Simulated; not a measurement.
# Ga2SiMn3Dy3, r2SCAN: a self-consistent calculation at fixed positions

Program: an electronic-structure code (development build), plane waves with its own PAW datasets. The cell is strained, with displaced atoms. It was generated, and needn't be a real material.

## Input

Lengths are in Å, energies in eV and positions fractional. Keys for the starting density, mixing and convergence are left out.

```yaml
crystal:
  lattice:
    - [7.004849, -0.072247, -0.014038]
    - [-3.564992, 6.068715, -0.030518]
    - [-0.008571, -0.026462, 4.221859]
  atoms:
    - { symbol: Ga, position: [0.330988, 0.681665, 0.042301] }
    - { symbol: Ga, position: [0.659942, 0.351518, 0.019307] }
    - { symbol: Si, position: [0.983752, 0.957205, 0.464268] }
    - { symbol: Mn, position: [0.263808, 0.006132, 0.977757] }
    - { symbol: Mn, position: [0.712819, 0.738142, 0.047095] }
    - { symbol: Mn, position: [0.995877, 0.248081, 0.021925] }
    - { symbol: Dy, position: [0.58738, 0.042481, 0.43784] }
    - { symbol: Dy, position: [0.456437, 0.431043, 0.507231] }
    - { symbol: Dy, position: [0.987755, 0.57207, 0.495482] }
kpoints:
  mp_grid: { grid: [3, 3, 4], shift: [0.0, 0.0, 0.5] }
magnetization:
  spin_polarized: false
scf:
  occupations: { method: fermi_dirac }
  lower_state_search: standard
hamiltonian:
  pseudopotentials: { kind: paw }
  xc: r2scan
basis:
  ecutwfc: 500
```

## Result

- Free energy: -51768.2665 eV per cell, -5752.0296 eV per atom (its zero depends on the PAW datasets)
- Energy extrapolated to zero smearing: -51767.7326 eV per cell
- Valence electrons: 135
- k-points at the start of the run: 18
- Spin: not polarised

Electrons near each atom are the smooth valence density's integral over a sphere (radii in Å: Ga 1.40, Si 1.40, Mn 1.40, Dy 1.40). The spheres may overlap, only waves up to 11 Å⁻¹ are summed, and the values aren't ionic charges.

| Atom | Electrons |
|---|---|
| Ga 1 | 12.26 |
| Ga 2 | 12.47 |
| Si 3 | 3.23 |
| Mn 4 | 14.29 |
| Mn 5 | 14.45 |
| Mn 6 | 14.13 |
| Dy 7 | 17.95 |
| Dy 8 | 17.92 |
| Dy 9 | 17.92 |

Long-wave Fourier components of the smooth valence density, as its integral over the cell times exp(-iG·r), in electrons:

| h k l | d, Å | Re | Im |
|---|---|---|---|
| 1 -1 0 | 6.112 | -10.3 | -6.63 |
| 0 1 0 | 6.031 | -11.0 | -2.82 |
| 1 0 0 | 6.003 | -14.1 | 5.78 |
| 0 0 1 | 4.222 | 10.1 | -13.9 |
| 1 -2 0 | 3.519 | -7.78 | 0.83 |
| 2 -1 0 | 3.502 | -10.9 | 6.67 |
| 0 1 -1 | 3.479 | 9.59 | 4.74 |
| 1 -1 1 | 3.478 | 15.9 | 10.5 |
| 1 0 -1 | 3.469 | 0.09 | -8.73 |
| 1 -1 -1 | 3.469 | 3.95 | 1.85 |
| 1 1 0 | 3.456 | -2.57 | -2.70 |
| 0 1 1 | 3.438 | 14.2 | 0.67 |
| 1 0 1 | 3.437 | 13.3 | -0.42 |
| 2 -2 0 | 3.056 | 9.58 | 1.34 |

This state isn't known to be the ground state.
